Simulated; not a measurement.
# Ga3Mg3Ce3, PBEsol: a self-consistent calculation at fixed positions

Program: an electronic-structure code (development build), plane waves with its own PAW datasets. The cell is strained, with displaced atoms. It was generated, and needn't be a real material.

## Input

Lengths are in Å, energies in eV and positions fractional. Keys for the starting density, mixing and convergence are left out.

```yaml
crystal:
  lattice:
    - [3.782775, 6.607808, 0.07337]
    - [-3.750943, 6.58943, 0.113509]
    - [-0.024253, 0.065193, 4.567349]
  atoms:
    - { symbol: Ga, position: [0.997396, 0.042809, 0.04227] }
    - { symbol: Ga, position: [0.313053, 0.342954, 0.543345] }
    - { symbol: Ga, position: [0.681457, 0.656816, 0.521404] }
    - { symbol: Mg, position: [0.747137, 0.254579, 0.492491] }
    - { symbol: Mg, position: [0.231343, 0.995461, 0.508317] }
    - { symbol: Mg, position: [0.031959, 0.73982, 0.493053] }
    - { symbol: Ce, position: [0.423091, 0.584657, 0.994846] }
    - { symbol: Ce, position: [0.553345, 0.009895, 0.033325] }
    - { symbol: Ce, position: [0.986589, 0.424186, 0.004142] }
kpoints:
  mp_grid: { grid: [3, 3, 4], shift: [0.0, 0.5, 0.0] }
magnetization:
  spin_polarized: false
scf:
  occupations: { method: cold, width: 0.027 }
  lower_state_search: "off"
hamiltonian:
  pseudopotentials: { kind: paw }
  xc: pbesol
basis:
  ecutwfc: 420
```

## Result

- Free energy: -36422.1018 eV per cell, -4046.9002 eV per atom (its zero depends on the PAW datasets)
- Energy extrapolated to zero smearing: -36422.1006 eV per cell
- Valence electrons: 105
- k-points at the start of the run: 19
- Spin: not polarised

Electrons near each atom are the smooth valence density's integral over a sphere (radii in Å: Ga 1.40, Mg 1.40, Ce 1.40). The spheres may overlap, only waves up to 11 Å⁻¹ are summed, and the values aren't ionic charges.

| Atom | Electrons |
|---|---|
| Ga 1 | 12.03 |
| Ga 2 | 12.04 |
| Ga 3 | 12.02 |
| Mg 4 | 8.95 |
| Mg 5 | 8.97 |
| Mg 6 | 8.93 |
| Ce 7 | 9.27 |
| Ce 8 | 9.26 |
| Ce 9 | 9.34 |

Long-wave Fourier components of the smooth valence density, as its integral over the cell times exp(-iG·r), in electrons:

| h k l | d, Å | Re | Im |
|---|---|---|---|
| 1 1 0 | 6.596 | 2.85 | -5.20 |
| 1 0 0 | 6.556 | 4.15 | -2.24 |
| 0 1 0 | 6.528 | -0.71 | -3.07 |
| 0 0 1 | 4.566 | -13.1 | -0.31 |
| 2 1 0 | 3.806 | 19.2 | 0.69 |
| 1 1 1 | 3.805 | 4.98 | -6.93 |
| 1 2 0 | 3.790 | 14.9 | -7.90 |
| 0 1 1 | 3.783 | 8.70 | -8.95 |
| 1 -1 0 | 3.767 | 12.3 | -2.97 |
| 1 0 1 | 3.755 | 6.97 | -2.52 |
| 1 0 -1 | 3.738 | 1.83 | 4.90 |
| 1 1 -1 | 3.705 | 6.26 | 0.45 |
| 0 1 -1 | 3.701 | 8.40 | 2.57 |
| 2 2 0 | 3.298 | 4.78 | -4.74 |

This state isn't known to be the ground state.
